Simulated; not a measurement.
# Eu, PBE: a self-consistent calculation at fixed positions

Program: an electronic-structure code (development build), plane waves with its own PAW datasets. The system is an isolated atom, molecule or cluster in a periodic box.

## Input

Lengths are in Å, energies in eV and positions fractional. Keys for the starting density, mixing and convergence are left out.

```yaml
crystal:
  lattice:
    - [8.400074, 0.0, 0.0]
    - [0.0, 8.400074, 0.0]
    - [0.0, 0.0, 8.400074]
  atoms:
    - { symbol: Eu, position: [0.5, 0.5, 0.5], spin: 7.0 }
kpoints:
  mp_grid: { grid: [1, 1, 1], shift: [0.0, 0.0, 0.0] }
magnetization:
  spin_polarized: true
scf:
  occupations: { method: gaussian, width: 0.0676 }
hamiltonian:
  pseudopotentials: { kind: paw }
  xc: pbe
basis:
  ecutwfc: 420
```

## Result

- Free energy: -8764.7888 eV per cell, -8764.7888 eV per atom (its zero depends on the PAW datasets)
- Energy extrapolated to zero smearing: -8764.7888 eV per cell
- Valence electrons: 17
- k-points at the start of the run: 1
- Spin: collinear
- Total spin moment of the cell: about 7.0 μB

Electrons near each atom are the smooth valence density's integral over a sphere (radii in Å: Eu 1.40). The spheres may overlap, only waves up to 11 Å⁻¹ are summed, and the values aren't ionic charges. The spin moments are the program's own, from other spheres that don't overlap.

| Atom | Electrons | Spin moment, μB |
|---|---|---|
| Eu 1 | 14.66 | 7.02 |

Long-wave Fourier components of the smooth valence density, as its integral over the cell times exp(-iG·r), in electrons:

| h k l | d, Å | Re | Im |
|---|---|---|---|
| 0 0 1 | 8.400 | -15.3 | 0.00 |
| 0 1 0 | 8.400 | -15.3 | 0.00 |
| 1 0 0 | 8.400 | -15.3 | 0.00 |
| 0 1 1 | 5.940 | 14.0 | 0.00 |
| 0 1 -1 | 5.940 | 14.0 | 0.00 |
| 1 0 1 | 5.940 | 14.0 | 0.00 |
| 1 0 -1 | 5.940 | 14.0 | 0.00 |
| 1 1 0 | 5.940 | 14.0 | 0.00 |
| 1 -1 0 | 5.940 | 14.0 | 0.00 |
| 1 1 1 | 4.850 | -13.0 | 0.00 |
| 1 1 -1 | 4.850 | -13.0 | 0.00 |
| 1 -1 1 | 4.850 | -13.0 | 0.00 |
| 1 -1 -1 | 4.850 | -13.0 | 0.00 |
| 0 0 2 | 4.200 | 12.2 | 0.00 |

This state isn't known to be the ground state.
